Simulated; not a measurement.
# Pb2Ti2O6, a composed functional +U: a self-consistent calculation at fixed positions

Program: an electronic-structure code (development build), plane waves with its own PAW datasets. The cell is strained, with displaced atoms. It was generated, and needn't be a real material.

## Input

Lengths are in Å, energies in eV and positions fractional. Keys for the starting density, mixing and convergence are left out.

```yaml
crystal:
  lattice:
    - [3.904184, -0.018918, -4.199134]
    - [-0.019642, 3.858837, -0.000676]
    - [3.843398, -0.020366, 4.142371]
  atoms:
    - { symbol: Pb, position: [0.999893, 0.993925, 0.994296] }
    - { symbol: Pb, position: [0.497761, 0.000345, 0.493922] }
    - { symbol: Ti, position: [0.479956, 0.49147, 0.016929] }
    - { symbol: Ti, position: [0.973417, 0.500824, 0.516076] }
    - { symbol: O, position: [0.194942, 0.496139, 0.302724] }
    - { symbol: O, position: [0.699357, 0.506548, 0.808323] }
    - { symbol: O, position: [0.442152, 0.992761, 0.053519] }
    - { symbol: O, position: [0.937977, 0.993425, 0.55814] }
    - { symbol: O, position: [0.188148, 0.494369, 0.813403] }
    - { symbol: O, position: [0.692971, 0.508469, 0.312786] }
kpoints:
  mp_grid: { grid: [3, 5, 3], shift: [0.0, 0.0, 0.5] }
magnetization:
  spin_polarized: false
scf:
  occupations: { method: fermi_dirac, width: 0.1023 }
  lower_state_search: "off"
hamiltonian:
  pseudopotentials: { kind: paw }
  xc:
    exchange: { pbe: { weight: 1.0, kappa: 1.152, mu: 0.1814 } }
    correlation: pbe
  hubbard:
    projectors: all-electron-ortho-atomic
    sites: [{ species: Ti, l: d, u: 2.73, j: 0.56 }]
basis:
  ecutwfc: 420
```

## Result

- Free energy: -32070.8696 eV per cell, -3207.0870 eV per atom (its zero depends on the PAW datasets)
- Energy extrapolated to zero smearing: -32070.8696 eV per cell
- Valence electrons: 88
- k-points at the start of the run: 23
- Spin: not polarised

Electrons near each atom are the smooth valence density's integral over a sphere (radii in Å: Pb 1.40, Ti 1.40, O 0.95). The spheres may overlap, only waves up to 11 Å⁻¹ are summed, and the values aren't ionic charges.

| Atom | Electrons |
|---|---|
| Pb 1 | 11.87 |
| Pb 2 | 11.86 |
| Ti 3 | 12.01 |
| Ti 4 | 12.00 |
| O 5 | 5.68 |
| O 6 | 5.70 |
| O 7 | 5.73 |
| O 8 | 5.74 |
| O 9 | 5.72 |
| O 10 | 5.74 |

Eigenvalues of the Hubbard occupation matrices (for one spin):

- Ti 3 3d: 0.16 0.20 0.20 0.28 0.29
- Ti 4 3d: 0.16 0.19 0.20 0.29 0.29

Long-wave Fourier components of the smooth valence density, as the integral over the cell of the density times exp(-iG·r), in electrons:

| h k l | d, Å | Re | Im |
|---|---|---|---|
| 1 0 0 | 5.718 | 0.21 | 0.49 |
| 0 0 1 | 5.635 | 0.27 | 0.00 |
| 1 0 -1 | 4.170 | -4.83 | -12.4 |
| 1 0 1 | 3.873 | -8.59 | -0.25 |
| 0 1 0 | 3.859 | -8.58 | 0.55 |
| 1 -1 0 | 3.209 | 0.47 | -0.87 |
| 0 1 -1 | 3.195 | -0.15 | -0.36 |
| 1 1 0 | 3.188 | -1.01 | 0.12 |
| 0 1 1 | 3.172 | -0.07 | 0.05 |
| 2 0 0 | 2.859 | 20.4 | -1.15 |
| 1 1 -1 | 2.833 | 20.5 | -1.92 |
| 1 -1 -1 | 2.832 | 20.1 | -2.48 |
| 0 0 2 | 2.818 | 21.2 | 4.33 |
| 1 -1 1 | 2.748 | 18.3 | 0.82 |

This state isn't known to be the ground state.
